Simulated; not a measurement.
# SnSe2, r2SCAN: a self-consistent calculation at fixed positions

Program: an electronic-structure code (development build), plane waves with its own PAW datasets. The cell matches entry 1548805 of the Crystallography Open Database, at 1.004 times its volume per atom.

## Input

Lengths are in Å, energies in eV and positions fractional. Keys for the starting density, mixing and convergence are left out.

```yaml
crystal:
  lattice:
    - [3.81605032, 0.0, 0.0]
    - [-1.90802516, 3.3047937, 0.0]
    - [0.0, 0.0, 6.14513273]
  atoms:
    - { symbol: Sn, position: [0.0, 0.0, 0.0] }
    - { symbol: Se, position: [0.3333, 0.6667, 0.25] }
    - { symbol: Se, position: [0.6667, 0.3333, 0.75] }
kpoints:
  mp_grid: { grid: [5, 5, 3], shift: [0.0, 0.0, 0.0] }
magnetization:
  spin_polarized: false
scf:
  occupations: { method: fermi_dirac, width: 0.0296 }
  lower_state_search: "off"
hamiltonian:
  pseudopotentials: { kind: paw }
  xc: r2scan
basis:
  ecutwfc: 500
```

## Result

- Free energy: -16996.1031 eV per cell, -5665.3677 eV per atom (its zero depends on the PAW datasets)
- Energy extrapolated to zero smearing: -16996.1031 eV per cell
- Valence electrons: 46
- k-points at the start of the run: 24
- Spin: not polarised

Electrons near each atom are the smooth valence density's integral over a sphere (radii in Å: Sn 1.40, Se 1.40). The spheres may overlap, only waves up to 11 Å⁻¹ are summed, and the values aren't ionic charges.

| Atom | Electrons |
|---|---|
| Sn 1 | 12.21 |
| Se 2 | 15.08 |
| Se 3 | 15.08 |

Long-wave Fourier components of the smooth valence density, as its integral over the cell times exp(-iG·r), in electrons:

| h k l | d, Å | Re | Im |
|---|---|---|---|
| 0 0 1 | 6.145 | 11.8 | 0.00 |
| 1 -1 0 | 3.305 | -2.85 | 0.00 |
| 0 1 0 | 3.305 | -2.84 | 0.00 |
| 1 0 0 | 3.305 | -2.84 | 0.00 |
| 0 0 2 | 3.073 | -13.8 | 0.00 |
| 1 -1 1 | 2.911 | 26.4 | 0.00 |
| 1 -1 -1 | 2.911 | -10.7 | 0.00 |
| 0 1 1 | 2.911 | 26.4 | 0.00 |
| 0 1 -1 | 2.911 | -10.7 | 0.00 |
| 1 0 1 | 2.911 | -10.7 | 0.00 |
| 1 0 -1 | 2.911 | 26.4 | 0.00 |
| 1 -1 2 | 2.250 | 14.9 | 0.00 |
| 1 -1 -2 | 2.250 | 14.7 | 0.00 |
| 0 1 2 | 2.250 | 14.9 | 0.00 |

This state isn't known to be the ground state.
